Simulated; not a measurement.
# As6KVCs2, r2SCAN with spin-orbit coupling: a self-consistent calculation at fixed positions

Program: an electronic-structure code (development build), plane waves with its own PAW datasets. The cell is a known structure type with other elements put in, then strained and with its atoms displaced. It was generated, and needn't be a real material.

## Input

Lengths are in Å, energies in eV and positions fractional. Keys for the starting density, mixing and convergence are left out.

```yaml
crystal:
  lattice:
    - [-0.01707, 5.023652, 5.061109]
    - [4.991448, 0.051557, 4.992482]
    - [4.999685, 4.963263, 0.043319]
  atoms:
    - { symbol: As, position: [0.796476, 0.20736, 0.219266] }
    - { symbol: As, position: [0.218396, 0.786345, 0.214622] }
    - { symbol: As, position: [0.215902, 0.78671, 0.782865] }
    - { symbol: As, position: [0.780352, 0.222888, 0.781411] }
    - { symbol: As, position: [0.212601, 0.217679, 0.788194] }
    - { symbol: As, position: [0.784898, 0.782677, 0.220874] }
    - { symbol: K, position: [0.498267, 0.5105, 0.491116] }
    - { symbol: V, position: [0.987042, 0.008687, 0.004455] }
    - { symbol: Cs, position: [0.249352, 0.246705, 0.251054] }
    - { symbol: Cs, position: [0.752353, 0.752227, 0.739676] }
kpoints:
  mp_grid: { grid: [3, 3, 3], shift: [0.5, 0.5, 0.0] }
magnetization:
  noncollinear: true
  spin_orbit: true
scf:
  occupations: { method: fermi_dirac }
hamiltonian:
  pseudopotentials: { kind: paw_fr }
  xc: r2scan
basis:
  ecutwfc: 500
```

## Result

- Free energy: -44970.2569 eV per cell, -4497.0257 eV per atom (its zero depends on the PAW datasets)
- Energy extrapolated to zero smearing: -44970.1940 eV per cell
- Valence electrons: 130
- k-points at the start of the run: 14
- Spin: spinor wavefunctions, with every site's spin moment under 0.01 μB

Electrons near each atom are the smooth valence density's integral over a sphere (radii in Å: As 1.40, K 1.40, V 1.40, Cs 1.40). The spheres may overlap, only waves up to 11 Å⁻¹ are summed, and the values aren't ionic charges.

| Atom | Electrons |
|---|---|
| As 1 | 14.28 |
| As 2 | 14.11 |
| As 3 | 14.07 |
| As 4 | 14.17 |
| As 5 | 14.12 |
| As 6 | 14.18 |
| K 7 | 8.11 |
| V 8 | 14.05 |
| Cs 9 | 6.71 |
| Cs 10 | 6.71 |

Long-wave Fourier components of the smooth valence density, as its integral over the cell times exp(-iG·r), in electrons:

| h k l | d, Å | Re | Im |
|---|---|---|---|
| 1 0 0 | 5.821 | 21.8 | 0.65 |
| 1 1 1 | 5.794 | 20.4 | -0.32 |
| 0 0 1 | 5.727 | 19.8 | -0.85 |
| 0 1 0 | 5.715 | 21.2 | -0.15 |
| 1 1 0 | 5.004 | 34.1 | -1.38 |
| 0 1 1 | 5.004 | 34.3 | -2.81 |
| 1 0 1 | 4.967 | 33.8 | -1.29 |
| 2 1 1 | 3.565 | 4.83 | 0.00 |
| 1 0 -1 | 3.547 | 5.20 | 0.23 |
| 1 2 1 | 3.530 | 4.95 | -0.96 |
| 1 -1 0 | 3.528 | 5.20 | 2.30 |
| 1 1 2 | 3.522 | 4.40 | 0.07 |
| 0 1 -1 | 3.486 | 4.36 | -0.30 |
| 2 1 0 | 3.039 | -0.29 | 0.63 |

This state isn't known to be the ground state.
